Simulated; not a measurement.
# F6PdZn, r2SCAN: a self-consistent calculation at fixed positions

Program: an electronic-structure code (development build), plane waves with its own PAW datasets. The cell is strained, with displaced atoms. It was generated, and needn't be a real material.

## Input

Lengths are in Å, energies in eV and positions fractional. Keys for the starting density, mixing and convergence are left out.

```yaml
crystal:
  lattice:
    - [2.406737, 4.137862, -0.020621]
    - [-2.316017, 4.085485, 0.00999]
    - [-0.05846, -2.746774, 4.413088]
  atoms:
    - { symbol: F, position: [0.277383, 0.629688, 0.816713] }
    - { symbol: F, position: [0.923985, 0.224595, 0.771719] }
    - { symbol: F, position: [0.624009, 0.94333, 0.793135] }
    - { symbol: F, position: [0.717776, 0.386847, 0.239622] }
    - { symbol: F, position: [0.08354, 0.761215, 0.201897] }
    - { symbol: F, position: [0.393687, 0.075542, 0.248943] }
    - { symbol: Pd, position: [0.009487, 0.998061, 0.991951] }
    - { symbol: Zn, position: [0.51834, 0.467244, 0.495012] }
kpoints:
  mp_grid: { grid: [5, 5, 4], shift: [0.0, 0.0, 0.5] }
magnetization:
  spin_polarized: false
scf:
  occupations: { method: methfessel_paxton, width: 0.1798 }
  lower_state_search: "off"
hamiltonian:
  pseudopotentials: { kind: paw }
  xc: r2scan
basis:
  ecutwfc: 500
```

## Result

- Free energy: -15163.9365 eV per cell, -1895.4921 eV per atom (its zero depends on the PAW datasets)
- Energy extrapolated to zero smearing: -15163.9365 eV per cell
- Valence electrons: 72
- k-points at the start of the run: 50
- Spin: not polarised

Electrons near each atom are the smooth valence density's integral over a sphere (radii in Å: F 0.96, Pd 1.40, Zn 1.40). The spheres may overlap, only waves up to 11 Å⁻¹ are summed, and the values aren't ionic charges.

| Atom | Electrons |
|---|---|
| F 1 | 6.89 |
| F 2 | 6.96 |
| F 3 | 6.86 |
| F 4 | 6.81 |
| F 5 | 6.92 |
| F 6 | 6.85 |
| Pd 7 | 20.44 |
| Zn 8 | 11.91 |

Long-wave Fourier components of the smooth valence density, as its integral over the cell times exp(-iG·r), in electrons:

| h k l | d, Å | Re | Im |
|---|---|---|---|
| 0 0 1 | 4.409 | 11.7 | -0.21 |
| 1 0 0 | 3.932 | 3.30 | 0.55 |
| 1 1 -1 | 3.928 | 6.96 | 0.03 |
| 0 1 0 | 3.889 | 7.85 | -1.91 |
| 1 0 -1 | 3.525 | 24.0 | -5.28 |
| 1 1 0 | 3.488 | 26.5 | 1.27 |
| 0 1 -1 | 3.442 | 21.9 | 2.65 |
| 1 1 -2 | 2.580 | 14.5 | 0.08 |
| 0 1 1 | 2.575 | 16.3 | 6.15 |
| 1 0 1 | 2.567 | 16.3 | -0.91 |
| 2 1 -1 | 2.393 | -0.27 | -2.56 |
| 1 -1 0 | 2.361 | 3.62 | -3.09 |
| 1 2 -1 | 2.348 | 5.32 | 1.27 |
| 1 0 -2 | 2.241 | 1.74 | 1.57 |

This state isn't known to be the ground state.
